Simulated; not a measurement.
# Yb2N4H7, r2SCAN: a self-consistent calculation at fixed positions

Program: an electronic-structure code (development build), plane waves with its own PAW datasets. The cell is a crystal's, with a point defect. It was generated, and needn't be a real material.

## Input

Lengths are in Å, energies in eV and positions fractional. Keys for the starting density, mixing and convergence are left out.

```yaml
crystal:
  lattice:
    - [0.03498, 5.336767, -0.048654]
    - [5.319476, 0.03498, -0.011243]
    - [2.688494, 2.734626, -5.365956]
  atoms:
    - { symbol: Yb, position: [0.996224, 0.998569, 0.000672] }
    - { symbol: Yb, position: [0.753594, 0.246403, 0.500961] }
    - { symbol: "N", position: [0.248021, 0.247285, 0.504055] }
    - { symbol: "N", position: [0.998066, 0.501122, 0.999242] }
    - { symbol: "N", position: [0.504424, 0.001136, 0.991576] }
    - { symbol: "N", position: [0.757866, 0.751941, 0.496847] }
    - { symbol: H, position: [0.306233, 0.468038, 0.382515] }
    - { symbol: H, position: [0.215889, 0.560714, 0.883262] }
    - { symbol: H, position: [0.309472, 0.155135, 0.379227] }
    - { symbol: H, position: [0.89963, 0.555161, 0.886365] }
    - { symbol: H, position: [0.533954, 0.690907, 0.615304] }
    - { symbol: H, position: [0.448003, 0.77931, 0.117577] }
    - { symbol: H, position: [0.848076, 0.693182, 0.614125] }
kpoints:
  mp_grid: { grid: [4, 4, 4], shift: [0.5, 0.0, 0.5] }
magnetization:
  spin_polarized: false
scf:
  occupations: { method: methfessel_paxton, width: 0.0693 }
  lower_state_search: standard
hamiltonian:
  pseudopotentials: { kind: paw }
  xc: r2scan
basis:
  ecutwfc: 500
```

## Result

- Free energy: -29269.6254 eV per cell, -2251.5096 eV per atom (its zero depends on the PAW datasets)
- Energy extrapolated to zero smearing: -29269.6268 eV per cell
- Valence electrons: 75
- k-points at the start of the run: 32
- Spin: not polarised

Electrons near each atom are the smooth valence density's integral over a sphere (radii in Å: Yb 1.40, N 1.02, H 0.66). The spheres may overlap, only waves up to 11 Å⁻¹ are summed, and the values aren't ionic charges.

| Atom | Electrons |
|---|---|
| Yb 1 | 21.84 |
| Yb 2 | 21.86 |
| N 3 | 5.16 |
| N 4 | 5.20 |
| N 5 | 4.82 |
| N 6 | 5.19 |
| H 7 | 0.89 |
| H 8 | 0.92 |
| H 9 | 0.88 |
| H 10 | 0.94 |
| H 11 | 0.88 |
| H 12 | 0.88 |
| H 13 | 0.97 |

Long-wave Fourier components of the smooth valence density, as its integral over the cell times exp(-iG·r), in electrons:

| h k l | d, Å | Re | Im |
|---|---|---|---|
| 0 0 1 | 5.335 | -0.40 | 0.78 |
| 1 0 1 | 4.808 | 18.5 | -18.5 |
| 0 1 1 | 4.768 | 18.2 | 19.7 |
| 0 1 0 | 4.753 | 18.7 | -18.0 |
| 1 0 0 | 4.738 | 19.8 | 19.5 |
| 1 1 1 | 3.792 | 0.32 | -0.17 |
| 1 -1 0 | 3.743 | 0.34 | 1.52 |
| 1 1 2 | 3.114 | 17.0 | -0.47 |
| 1 -1 1 | 3.078 | 17.5 | -0.60 |
| 1 1 0 | 3.068 | 17.5 | 0.62 |
| 1 -1 -1 | 3.050 | 17.0 | 0.55 |
| 1 0 2 | 2.985 | 18.5 | 17.3 |
| 0 1 2 | 2.962 | 17.6 | -16.8 |
| 0 1 -1 | 2.951 | 16.3 | 17.5 |

This state isn't known to be the ground state.
